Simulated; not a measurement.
# Cl6Pr2, r2SCAN: a self-consistent calculation at fixed positions

Program: an electronic-structure code (development build), plane waves with its own PAW datasets. The cell is a known structure type with other elements put in, at an estimated volume. It was generated, and needn't be a real material.

## Input

Lengths are in Å, energies in eV and positions fractional. Keys for the starting density, mixing and convergence are left out.

```yaml
crystal:
  lattice:
    - [3.749704, 6.494676, 0.0]
    - [-3.749704, 6.494676, 0.0]
    - [0.0, 0.0, 4.179334]
  atoms:
    - { symbol: Cl, position: [0.2971, 0.0858, 0.25] }
    - { symbol: Cl, position: [0.9142, 0.3829, 0.75] }
    - { symbol: Cl, position: [0.6171, 0.2971, 0.25] }
    - { symbol: Cl, position: [0.7029, 0.9142, 0.75] }
    - { symbol: Cl, position: [0.0858, 0.6171, 0.25] }
    - { symbol: Cl, position: [0.3829, 0.7029, 0.75] }
    - { symbol: Pr, position: [0.6667, 0.6666, 0.25] }
    - { symbol: Pr, position: [0.3334, 0.3333, 0.75] }
kpoints:
  mp_grid: { grid: [3, 3, 4], shift: [0.0, 0.0, 0.5] }
magnetization:
  spin_polarized: false
scf:
  occupations: { method: fermi_dirac }
hamiltonian:
  pseudopotentials: { kind: paw }
  xc: r2scan
basis:
  ecutwfc: 500
```

## Result

- Free energy: -20416.7376 eV per cell, -2552.0922 eV per atom (its zero depends on the PAW datasets)
- Energy extrapolated to zero smearing: -20416.3661 eV per cell
- Valence electrons: 68
- k-points at the start of the run: 18 (the crystal's symmetry wasn't imposed)
- Spin: not polarised

Electrons near each atom are the smooth valence density's integral over a sphere (radii in Å: Cl 1.28, Pr 1.40). The spheres may overlap, only waves up to 11 Å⁻¹ are summed, and the values aren't ionic charges.

| Atom | Electrons |
|---|---|
| Cl 1 | 6.26 |
| Cl 2 | 6.26 |
| Cl 3 | 6.26 |
| Cl 4 | 6.26 |
| Cl 5 | 6.26 |
| Cl 6 | 6.26 |
| Pr 7 | 10.22 |
| Pr 8 | 10.22 |

Long-wave Fourier components of the smooth valence density, as its integral over the cell times exp(-iG·r), in electrons:

| h k l | d, Å | Re | Im |
|---|---|---|---|
| 0 1 0 | 6.495 | -12.4 | 0.00 |
| 1 0 0 | 6.495 | -12.4 | 0.00 |
| 1 1 0 | 6.495 | -12.4 | 0.00 |
| 1 -1 0 | 3.750 | 3.87 | -0.01 |
| 1 2 0 | 3.750 | 3.87 | 0.00 |
| 2 1 0 | 3.750 | 3.87 | 0.00 |
| 0 1 1 | 3.514 | 4.73 | 0.00 |
| 0 1 -1 | 3.514 | -4.73 | 0.00 |
| 1 0 1 | 3.514 | 4.73 | 0.00 |
| 1 0 -1 | 3.514 | -4.73 | 0.00 |
| 1 1 1 | 3.514 | -4.73 | 0.00 |
| 1 1 -1 | 3.514 | 4.74 | 0.00 |
| 0 2 0 | 3.247 | -7.99 | 0.00 |
| 2 0 0 | 3.247 | -7.99 | 0.00 |

This state isn't known to be the ground state.
